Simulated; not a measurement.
# Rb2Y2Cr2O8, PBE: a self-consistent calculation at fixed positions

Program: an electronic-structure code (development build), plane waves with its own PAW datasets. The cell is a known structure type with other elements put in, at an estimated volume. It was generated, and needn't be a real material.

## Input

Lengths are in Å, energies in eV and positions fractional. Keys for the starting density, mixing and convergence are left out.

```yaml
crystal:
  lattice:
    - [5.794986, 0.0, 0.0]
    - [-2.897493, 5.018609, 0.0]
    - [0.0, 0.0, 9.702862]
  atoms:
    - { symbol: Rb, position: [0.0, 0.0, 0.0] }
    - { symbol: Rb, position: [0.0, 0.0, 0.5] }
    - { symbol: "Y", position: [0.3333, 0.6667, 0.18] }
    - { symbol: "Y", position: [0.6666, 0.3333, 0.68] }
    - { symbol: Cr, position: [0.3333, 0.6667, 0.792] }
    - { symbol: Cr, position: [0.6666, 0.3333, 0.292] }
    - { symbol: O, position: [0.3333, 0.6667, 0.969] }
    - { symbol: O, position: [0.6666, 0.3333, 0.469] }
    - { symbol: O, position: [0.409, 0.368, 0.2345] }
    - { symbol: O, position: [0.041, 0.409, 0.7345] }
    - { symbol: O, position: [0.632, 0.041, 0.2345] }
    - { symbol: O, position: [0.591, 0.632, 0.7345] }
    - { symbol: O, position: [0.959, 0.591, 0.2345] }
    - { symbol: O, position: [0.368, 0.959, 0.7345] }
kpoints:
  mp_grid: { grid: [4, 4, 2], shift: [0.0, 0.0, 0.5] }
magnetization:
  spin_polarized: false
scf:
  occupations: { method: fermi_dirac }
  lower_state_search: "off"
hamiltonian:
  pseudopotentials: { kind: paw }
  xc: pbe
basis:
  ecutwfc: 420
```

## Result

- Free energy: -25538.0706 eV per cell, -1824.1479 eV per atom (its zero depends on the PAW datasets)
- Energy extrapolated to zero smearing: -25537.8528 eV per cell
- Valence electrons: 116
- k-points at the start of the run: 16
- Spin: not polarised

Electrons near each atom are the smooth valence density's integral over a sphere (radii in Å: Rb 1.40, Y 1.40, Cr 1.40, O 0.95). The spheres may overlap, only waves up to 11 Å⁻¹ are summed, and the values aren't ionic charges.

| Atom | Electrons |
|---|---|
| Rb 1 | 7.44 |
| Rb 2 | 7.44 |
| Y 3 | 9.52 |
| Y 4 | 9.52 |
| Cr 5 | 16.12 |
| Cr 6 | 16.12 |
| O 7 | 5.77 |
| O 8 | 5.77 |
| O 9 | 5.78 |
| O 10 | 5.78 |
| O 11 | 5.78 |
| O 12 | 5.78 |
| O 13 | 5.78 |
| O 14 | 5.78 |

Long-wave Fourier components of the smooth valence density, as its integral over the cell times exp(-iG·r), in electrons:

| h k l | d, Å | Re | Im |
|---|---|---|---|
| 0 1 0 | 5.019 | -18.4 | 0.00 |
| 1 0 0 | 5.019 | -18.4 | -0.01 |
| 1 -1 0 | 5.019 | -18.4 | -0.01 |
| 0 0 2 | 4.851 | -39.6 | -2.76 |
| 0 1 1 | 4.458 | -13.8 | 19.4 |
| 0 1 -1 | 4.458 | 13.8 | 19.4 |
| 1 0 1 | 4.458 | 13.8 | -19.4 |
| 1 0 -1 | 4.458 | -13.8 | -19.4 |
| 1 -1 1 | 4.458 | -13.8 | 19.4 |
| 1 -1 -1 | 4.458 | 13.8 | 19.4 |
| 0 1 2 | 3.488 | 23.2 | -1.07 |
| 0 1 -2 | 3.488 | 23.2 | 1.07 |
| 1 0 2 | 3.488 | 23.2 | -1.07 |
| 1 0 -2 | 3.488 | 23.2 | 1.07 |

This state isn't known to be the ground state.
